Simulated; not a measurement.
# MnPt3, LDA: a self-consistent calculation at fixed positions

Program: an electronic-structure code (development build), plane waves with its own PAW datasets. The cell is a known structure type with other elements put in, at an estimated volume. It was generated, and needn't be a real material.

## Input

Lengths are in Å, energies in eV and positions fractional. Keys for the starting density, mixing and convergence are left out.

```yaml
crystal:
  lattice:
    - [0.0, 3.853031, 0.0]
    - [3.853031, 0.0, 0.0]
    - [1.926516, 1.926516, -3.913868]
  atoms:
    - { symbol: Mn, position: [0.0, 0.0, 0.0] }
    - { symbol: Pt, position: [0.75, 0.25, 0.5] }
    - { symbol: Pt, position: [0.25, 0.75, 0.5] }
    - { symbol: Pt, position: [0.5, 0.5, 0.0] }
kpoints:
  mp_grid: { grid: [5, 5, 5], shift: [0.0, 0.0, 0.0] }
magnetization:
  spin_polarized: false
scf:
  occupations: { method: gaussian, width: 0.0363 }
  lower_state_search: "off"
hamiltonian:
  pseudopotentials: { kind: paw }
  xc: lda
basis:
  ecutwfc: 420
```

## Result

- Free energy: -40576.2231 eV per cell, -10144.0558 eV per atom (its zero depends on the PAW datasets)
- Energy extrapolated to zero smearing: -40576.2208 eV per cell
- Valence electrons: 69
- k-points at the start of the run: 18
- Spin: not polarised

Electrons near each atom are the smooth valence density's integral over a sphere (radii in Å: Mn 1.40, Pt 1.40). The spheres may overlap, only waves up to 11 Å⁻¹ are summed, and the values aren't ionic charges.

| Atom | Electrons |
|---|---|
| Mn 1 | 14.57 |
| Pt 2 | 17.12 |
| Pt 3 | 17.12 |
| Pt 4 | 17.14 |

Long-wave Fourier components of the smooth valence density, as the integral over the cell of the density times exp(-iG·r), in electrons:

| h k l | d, Å | Re | Im |
|---|---|---|---|
| 0 0 1 | 3.914 | -1.27 | 0.00 |
| 0 1 1 | 3.457 | -0.93 | 0.00 |
| 1 0 1 | 3.457 | -0.93 | 0.00 |
| 0 1 0 | 3.457 | -0.93 | 0.00 |
| 1 0 0 | 3.457 | -0.93 | 0.00 |
| 1 1 1 | 2.724 | -0.08 | 0.00 |
| 1 -1 0 | 2.724 | -0.08 | 0.00 |
| 1 1 0 | 2.236 | 31.0 | 0.00 |
| 1 1 2 | 2.236 | 31.0 | 0.00 |
| 1 -1 1 | 2.236 | 31.0 | 0.00 |
| 1 -1 -1 | 2.236 | 31.0 | 0.00 |
| 0 1 2 | 2.160 | 0.79 | 0.00 |
| 1 0 2 | 2.160 | 0.79 | 0.00 |
| 0 1 -1 | 2.160 | 0.79 | 0.00 |

This state isn't known to be the ground state. Spin polarisation was switched off, and a magnetic state may lie much lower.
